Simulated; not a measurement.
# Br10H4, r2SCAN: a self-consistent calculation at fixed positions

Program: an electronic-structure code (development build), plane waves with its own PAW datasets. The cell is a slab in vacuum. It was generated, and needn't be a real material.

## Input

Lengths are in Å, energies in eV and positions fractional. Keys for the starting density, mixing and convergence are left out.

```yaml
crystal:
  lattice:
    - [4.186307, 0.0, 0.0]
    - [0.008566, -14.631227, 0.0]
    - [0.0, 0.0, 14.886105]
  atoms:
    - { symbol: Br, position: [0.309405, 0.357264, 0.36038] }
    - { symbol: Br, position: [0.761819, 0.99909, 0.177843] }
    - { symbol: Br, position: [0.286377, 0.195148, 0.180629] }
    - { symbol: Br, position: [0.760043, 0.175404, 0.365682] }
    - { symbol: H, position: [0.220129, 0.051452, 0.295115] }
    - { symbol: H, position: [0.75622, 0.323286, 0.23492] }
    - { symbol: H, position: [0.245636, 0.546262, 0.312568] }
    - { symbol: H, position: [0.741936, 0.82789, 0.241138] }
    - { symbol: Br, position: [0.276505, 0.797847, 0.100916] }
    - { symbol: Br, position: [0.7448, 0.292576, 0.028585] }
    - { symbol: Br, position: [0.276024, 0.429078, 0.152374] }
    - { symbol: Br, position: [0.781252, 0.936828, 0.384516] }
    - { symbol: Br, position: [0.228626, 0.742153, 0.349559] }
    - { symbol: Br, position: [0.783514, 0.623202, 0.185056] }
kpoints:
  mp_grid: { grid: [4, 2, 1], shift: [0.0, 0.0, 0.0] }
magnetization:
  spin_polarized: false
scf:
  occupations: { method: fermi_dirac }
  lower_state_search: "off"
hamiltonian:
  pseudopotentials: { kind: paw }
  xc: r2scan
basis:
  ecutwfc: 500
```

## Result

- Free energy: -27975.7265 eV per cell, -1998.2662 eV per atom (its zero depends on the PAW datasets)
- Energy extrapolated to zero smearing: -27975.2886 eV per cell
- Valence electrons: 74
- k-points at the start of the run: 6
- Spin: not polarised

Electrons near each atom are the smooth valence density's integral over a sphere (radii in Å: Br 1.40, H 0.66). The spheres may overlap, only waves up to 11 Å⁻¹ are summed, and the values aren't ionic charges.

| Atom | Electrons |
|---|---|
| Br 1 | 5.77 |
| Br 2 | 5.77 |
| Br 3 | 5.75 |
| Br 4 | 5.78 |
| H 5 | 0.32 |
| H 6 | 0.31 |
| H 7 | 0.33 |
| H 8 | 0.30 |
| Br 9 | 5.76 |
| Br 10 | 5.76 |
| Br 11 | 5.74 |
| Br 12 | 5.76 |
| Br 13 | 5.77 |
| Br 14 | 5.74 |

Long-wave Fourier components of the smooth valence density, as its integral over the cell times exp(-iG·r), in electrons:

| h k l | d, Å | Re | Im |
|---|---|---|---|
| 0 0 1 | 14.886 | 6.17 | -52.9 |
| 0 1 0 | 14.631 | 3.07 | -6.50 |
| 0 1 1 | 10.435 | -7.53 | -4.60 |
| 0 1 -1 | 10.435 | -2.75 | 0.29 |
| 0 0 2 | 7.443 | -12.2 | -2.86 |
| 0 2 0 | 7.316 | -11.1 | 6.44 |
| 0 1 2 | 6.634 | 1.36 | 2.63 |
| 0 1 -2 | 6.634 | -1.77 | -6.83 |
| 0 2 1 | 6.566 | -1.88 | 6.15 |
| 0 2 -1 | 6.566 | -4.11 | -3.24 |
| 0 2 2 | 5.217 | -6.72 | 4.09 |
| 0 2 -2 | 5.217 | -2.68 | 10.3 |
| 0 0 3 | 4.962 | 0.41 | -13.3 |
| 0 3 0 | 4.877 | 4.67 | 0.14 |

This state isn't known to be the ground state.
